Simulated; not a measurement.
# Lu, r2SCAN with spin-orbit coupling: a self-consistent calculation at fixed positions

Program: an electronic-structure code (development build), plane waves with its own PAW datasets. The cell is a known structure type with other elements put in, then strained and with its atoms displaced. It was generated, and needn't be a real material.

## Input

Lengths are in Å, energies in eV and positions fractional. Keys for the starting density, mixing and convergence are left out.

```yaml
crystal:
  lattice:
    - [0.044829, 2.421302, 2.405367]
    - [2.427574, 0.029506, 2.42069]
    - [2.393558, 2.402609, 0.063521]
  atoms:
    - { symbol: Lu, position: [0.168111, 0.946715, 0.003558] }
kpoints:
  mp_grid: { grid: [7, 6, 7], shift: [0.0, 0.5, 0.0] }
magnetization:
  noncollinear: true
  spin_orbit: true
scf:
  occupations: { method: fermi_dirac }
hamiltonian:
  pseudopotentials: { kind: paw_fr }
  xc: r2scan
basis:
  ecutwfc: 500
```

## Result

- Free energy: -14718.8279 eV per cell, -14718.8279 eV per atom (its zero depends on the PAW datasets)
- Energy extrapolated to zero smearing: -14718.8054 eV per cell
- Valence electrons: 25
- k-points at the start of the run: 147
- Spin: spinor wavefunctions, with every site's spin moment under 0.01 μB

Electrons near each atom are the smooth valence density's integral over a sphere (radii in Å: Lu 1.40). The spheres may overlap, only waves up to 11 Å⁻¹ are summed, and the values aren't ionic charges.

| Atom | Electrons |
|---|---|
| Lu 1 | 22.91 |

Long-wave Fourier components of the smooth valence density, as its integral over the cell times exp(-iG·r), in electrons:

| h k l | d, Å | Re | Im |
|---|---|---|---|
| 1 1 1 | 2.812 | 12.1 | -11.1 |
| 0 1 0 | 2.766 | 15.4 | 5.35 |
| 1 0 0 | 2.742 | 7.97 | -14.1 |
| 0 0 1 | 2.713 | 16.1 | -0.36 |
| 1 0 1 | 2.397 | 6.98 | -13.0 |
| 0 1 1 | 2.387 | 14.0 | 4.53 |
| 1 1 0 | 2.380 | 11.0 | -9.71 |
| 1 2 1 | 1.714 | 9.68 | -4.19 |
| 2 1 1 | 1.706 | -2.38 | -10.2 |
| 1 1 2 | 1.695 | 7.48 | -7.20 |
| 1 -1 0 | 1.688 | 1.85 | -10.2 |
| 0 1 -1 | 1.672 | 9.54 | 3.56 |
| 1 0 -1 | 1.658 | 5.14 | -8.64 |
| 2 2 1 | 1.458 | 0.86 | -8.10 |

This state isn't known to be the ground state.
